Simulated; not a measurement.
# Dy2As4Cu2, r2SCAN: a self-consistent calculation at fixed positions

Program: an electronic-structure code (development build), plane waves with its own PAW datasets. The cell is disordered. It was generated, and needn't be a real material.

## Input

Lengths are in Å, energies in eV and positions fractional. Keys for the starting density, mixing and convergence are left out.

```yaml
crystal:
  lattice:
    - [5.071274, -0.632343, 0.080368]
    - [1.02283, 5.894123, -0.219605]
    - [0.012905, 0.51521, 4.900851]
  atoms:
    - { symbol: Dy, position: [0.798049, 0.375192, 0.018808] }
    - { symbol: Dy, position: [0.394948, 0.318188, 0.524812] }
    - { symbol: As, position: [0.167638, 0.669666, 0.812211] }
    - { symbol: As, position: [0.733874, 0.913681, 0.139718] }
    - { symbol: As, position: [0.829722, 0.604971, 0.498336] }
    - { symbol: As, position: [0.542273, 0.870353, 0.705205] }
    - { symbol: Cu, position: [0.272833, 0.088015, 0.045517] }
    - { symbol: Cu, position: [0.966101, 0.035454, 0.653] }
kpoints:
  mp_grid: { grid: [4, 3, 4], shift: [0.5, 0.0, 0.0] }
magnetization:
  spin_polarized: false
scf:
  occupations: { method: fermi_dirac, width: 0.0906 }
  lower_state_search: standard
hamiltonian:
  pseudopotentials: { kind: paw }
  xc: r2scan
basis:
  ecutwfc: 500
```

## Result

- Free energy: -53947.1116 eV per cell, -6743.3889 eV per atom (its zero depends on the PAW datasets)
- Energy extrapolated to zero smearing: -53946.8548 eV per cell
- Valence electrons: 138
- k-points at the start of the run: 24
- Spin: not polarised

Electrons near each atom are the smooth valence density's integral over a sphere (radii in Å: Dy 1.40, As 1.40, Cu 1.40). The spheres may overlap, only waves up to 11 Å⁻¹ are summed, and the values aren't ionic charges.

| Atom | Electrons |
|---|---|
| Dy 1 | 18.02 |
| Dy 2 | 17.96 |
| As 3 | 14.43 |
| As 4 | 14.22 |
| As 5 | 14.49 |
| As 6 | 14.52 |
| Cu 7 | 18.57 |
| Cu 8 | 18.67 |

Long-wave Fourier components of the smooth valence density, as the integral over the cell of the density times exp(-iG·r), in electrons:

| h k l | d, Å | Re | Im |
|---|---|---|---|
| 0 1 0 | 5.966 | 16.3 | -4.84 |
| 1 0 0 | 5.106 | 5.14 | 8.44 |
| 0 0 1 | 4.917 | 3.45 | 23.8 |
| 1 1 0 | 3.972 | -12.4 | -2.72 |
| 0 1 1 | 3.925 | -0.38 | -0.80 |
| 1 -1 0 | 3.792 | 10.5 | -12.4 |
| 0 1 -1 | 3.676 | 21.8 | -8.93 |
| 1 0 1 | 3.545 | 14.0 | 4.44 |
| 1 0 -1 | 3.538 | -7.27 | -8.60 |
| 1 1 1 | 3.162 | -1.85 | -5.34 |
| 1 -1 -1 | 3.064 | -15.6 | 1.89 |
| 1 1 -1 | 3.022 | 4.11 | -34.8 |
| 0 2 0 | 2.983 | 12.7 | 3.25 |
| 1 -1 1 | 2.945 | -35.2 | -7.87 |

This state isn't known to be the ground state. Spin polarisation was switched off, and a magnetic state may lie much lower.
